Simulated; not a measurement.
# HoNi5, PBE: a self-consistent calculation at fixed positions

Program: an electronic-structure code (development build), plane waves with its own PAW datasets. The cell matches entry 1537728 of the Crystallography Open Database, at 0.985 times its volume per atom.

## Input

Lengths are in Å, energies in eV and positions fractional. Keys for the starting density, mixing and convergence are left out.

```yaml
crystal:
  lattice:
    - [4.84282559, 0.0, 0.0]
    - [-2.42141279, 4.19401432, 0.0]
    - [0.0, 0.0, 3.94630086]
  atoms:
    - { symbol: Ho, position: [0.0, 0.0, 0.0], spin: 4.0 }
    - { symbol: Ni, position: [0.3333, 0.6667, 0.0], spin: 2.0 }
    - { symbol: Ni, position: [0.6666, 0.3333, 0.0], spin: 2.0 }
    - { symbol: Ni, position: [0.5, 0.0, 0.5], spin: 2.0 }
    - { symbol: Ni, position: [0.5, 0.5, 0.5], spin: 2.0 }
    - { symbol: Ni, position: [0.0, 0.5, 0.5], spin: 2.0 }
kpoints:
  mp_grid: { grid: [4, 4, 5], shift: [0.0, 0.0, 0.0] }
magnetization:
  spin_polarized: true
scf:
  occupations: { method: fermi_dirac }
hamiltonian:
  pseudopotentials: { kind: paw }
  xc: pbe
basis:
  ecutwfc: 420
```

## Result

- Free energy: -40519.6747 eV per cell, -6753.2791 eV per atom (its zero depends on the PAW datasets)
- Energy extrapolated to zero smearing: -40519.5385 eV per cell
- Valence electrons: 111
- k-points at the start of the run: 42 (the crystal's symmetry wasn't imposed)
- Spin: collinear
- Total spin moment of the cell: about 5.2 μB

Electrons near each atom are the smooth valence density's integral over a sphere (radii in Å: Ho 1.40, Ni 1.38). The spheres may overlap, only waves up to 11 Å⁻¹ are summed, and the values aren't ionic charges. The spin moments are the program's own, from other spheres that don't overlap.

| Atom | Electrons | Spin moment, μB |
|---|---|---|
| Ho 1 | 18.90 | 3.74 |
| Ni 2 | 17.94 | 0.31 |
| Ni 3 | 17.94 | 0.31 |
| Ni 4 | 17.96 | 0.33 |
| Ni 5 | 17.96 | 0.33 |
| Ni 6 | 17.96 | 0.33 |

Long-wave Fourier components of the smooth valence density, as its integral over the cell times exp(-iG·r), in electrons:

| h k l | d, Å | Re | Im |
|---|---|---|---|
| 0 1 0 | 4.194 | -14.7 | 0.00 |
| 1 0 0 | 4.194 | -14.7 | 0.00 |
| 1 -1 0 | 4.194 | -14.7 | 0.00 |
| 0 0 1 | 3.946 | 0.70 | 0.00 |
| 0 1 1 | 2.874 | 13.1 | 0.00 |
| 0 1 -1 | 2.874 | 13.1 | 0.00 |
| 1 0 1 | 2.874 | 13.1 | 0.00 |
| 1 0 -1 | 2.874 | 13.1 | 0.00 |
| 1 -1 1 | 2.874 | 13.1 | 0.00 |
| 1 -1 -1 | 2.874 | 13.1 | 0.00 |
| 1 1 0 | 2.421 | 23.3 | 0.01 |
| 1 -2 0 | 2.421 | 23.3 | 0.01 |
| 2 -1 0 | 2.421 | 23.3 | 0.02 |
| 0 2 0 | 2.097 | 31.4 | 0.00 |

This state isn't known to be the ground state. An open f shell has many self-consistent states, and a run often ends in a higher one.
